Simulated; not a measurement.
# YSi2Ir2, PBE: a self-consistent calculation at fixed positions

Program: an electronic-structure code (development build), plane waves with its own PAW datasets. The cell is a known structure type with other elements put in, at an estimated volume. It was generated, and needn't be a real material.

## Input

Lengths are in Å, energies in eV and positions fractional. Keys for the starting density, mixing and convergence are left out.

```yaml
crystal:
  lattice:
    - [0.0, 4.080164, 0.0]
    - [4.080164, 0.0, 0.0]
    - [2.040082, 2.040082, -5.020494]
  atoms:
    - { symbol: "Y", position: [0.0, 0.0, 0.0] }
    - { symbol: Si, position: [0.375, 0.375, 0.25] }
    - { symbol: Si, position: [0.625, 0.625, 0.75] }
    - { symbol: Ir, position: [0.75, 0.25, 0.5] }
    - { symbol: Ir, position: [0.25, 0.75, 0.5] }
kpoints:
  mp_grid: { grid: [5, 5, 4], shift: [0.5, 0.5, 0.5] }
magnetization:
  spin_polarized: false
scf:
  occupations: { method: fermi_dirac }
  lower_state_search: "off"
hamiltonian:
  pseudopotentials: { kind: paw }
  xc: pbe
basis:
  ecutwfc: 420
```

## Result

- Free energy: -28996.3334 eV per cell, -5799.2667 eV per atom (its zero depends on the PAW datasets)
- Energy extrapolated to zero smearing: -28996.3051 eV per cell
- Valence electrons: 53
- k-points at the start of the run: 30
- Spin: not polarised

Electrons near each atom are the smooth valence density's integral over a sphere (radii in Å: Y 1.40, Si 1.40, Ir 1.40). The spheres may overlap, only waves up to 11 Å⁻¹ are summed, and the values aren't ionic charges.

| Atom | Electrons |
|---|---|
| Y 1 | 8.85 |
| Si 2 | 4.04 |
| Si 3 | 4.04 |
| Ir 4 | 16.28 |
| Ir 5 | 16.28 |

Long-wave Fourier components of the smooth valence density, as its integral over the cell times exp(-iG·r), in electrons:

| h k l | d, Å | Re | Im |
|---|---|---|---|
| 0 0 1 | 5.021 | -19.7 | 0.00 |
| 0 1 0 | 3.780 | 4.05 | 0.00 |
| 0 1 1 | 3.780 | 4.05 | 0.00 |
| 1 0 0 | 3.780 | 4.05 | 0.00 |
| 1 0 1 | 3.780 | 4.05 | 0.00 |
| 1 1 1 | 2.885 | -12.3 | 0.00 |
| 1 -1 0 | 2.885 | -12.3 | 0.00 |
| 0 1 2 | 2.588 | 5.23 | 0.00 |
| 0 1 -1 | 2.588 | 5.23 | 0.00 |
| 1 0 2 | 2.588 | 5.23 | 0.00 |
| 1 0 -1 | 2.588 | 5.23 | 0.00 |
| 0 0 2 | 2.510 | 19.1 | 0.00 |
| 1 1 0 | 2.502 | 20.2 | 0.00 |
| 1 1 2 | 2.502 | 20.2 | 0.00 |

This state isn't known to be the ground state.
